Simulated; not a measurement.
# Cl4Rb2I2Pd, PBE: a self-consistent calculation at fixed positions

Program: an electronic-structure code (development build), plane waves with its own PAW datasets. The cell is a known structure type with other elements put in, then strained and with its atoms displaced. It was generated, and needn't be a real material.

## Input

Lengths are in Å, energies in eV and positions fractional. Keys for the starting density, mixing and convergence are left out.

```yaml
crystal:
  lattice:
    - [-3.863844, 4.051064, 4.380823]
    - [3.993512, -4.130672, 4.575881]
    - [3.994693, 4.26152, -4.455023]
  atoms:
    - { symbol: Cl, position: [0.168799, 0.178844, 0.376108] }
    - { symbol: Cl, position: [0.238708, 0.851572, 0.03086] }
    - { symbol: Cl, position: [0.822652, 0.825944, 0.614291] }
    - { symbol: Cl, position: [0.773969, 0.224027, 0.940993] }
    - { symbol: Rb, position: [0.223963, 0.763897, 0.458578] }
    - { symbol: Rb, position: [0.744785, 0.254912, 0.502664] }
    - { symbol: I, position: [0.337379, 0.363409, 0.004278] }
    - { symbol: I, position: [0.599919, 0.621254, 0.975252] }
    - { symbol: Pd, position: [0.018218, 0.013984, 0.005536] }
kpoints:
  mp_grid: { grid: [3, 3, 3], shift: [0.5, 0.0, 0.5] }
magnetization:
  spin_polarized: false
scf:
  occupations: { method: fermi_dirac }
  lower_state_search: "off"
hamiltonian:
  pseudopotentials: { kind: paw }
  xc: pbe
basis:
  ecutwfc: 420
```

## Result

- Free energy: -32859.4933 eV per cell, -3651.0548 eV per atom (its zero depends on the PAW datasets)
- Energy extrapolated to zero smearing: -32859.4928 eV per cell
- Valence electrons: 98
- k-points at the start of the run: 14
- Spin: not polarised

Electrons near each atom are the smooth valence density's integral over a sphere (radii in Å: Cl 1.28, Rb 1.40, I 1.40, Pd 1.40). The spheres may overlap, only waves up to 11 Å⁻¹ are summed, and the values aren't ionic charges.

| Atom | Electrons |
|---|---|
| Cl 1 | 6.32 |
| Cl 2 | 6.30 |
| Cl 3 | 6.25 |
| Cl 4 | 6.16 |
| Rb 5 | 7.43 |
| Rb 6 | 7.43 |
| I 7 | 15.18 |
| I 8 | 15.18 |
| Pd 9 | 17.53 |

Long-wave Fourier components of the smooth valence density, as its integral over the cell times exp(-iG·r), in electrons:

| h k l | d, Å | Re | Im |
|---|---|---|---|
| 0 1 -1 | 6.147 | 0.06 | -0.82 |
| 0 1 0 | 6.049 | 5.94 | -3.61 |
| 1 0 0 | 6.034 | 4.10 | -5.44 |
| 1 0 -1 | 5.871 | 6.83 | -4.19 |
| 0 0 1 | 5.852 | 33.6 | 0.40 |
| 1 -1 0 | 5.665 | 32.2 | 0.19 |
| 1 1 -1 | 4.476 | 18.1 | -6.08 |
| 1 -1 1 | 4.154 | 32.8 | 4.28 |
| 1 -1 -1 | 3.991 | 35.3 | 1.79 |
| 0 2 -1 | 3.572 | 21.3 | -0.77 |
| 1 1 0 | 3.571 | 24.2 | -4.88 |
| 1 1 -2 | 3.540 | 16.8 | -7.60 |
| 2 0 -1 | 3.456 | 19.5 | -1.60 |
| 0 1 -2 | 3.450 | -5.21 | 0.95 |

This state isn't known to be the ground state.
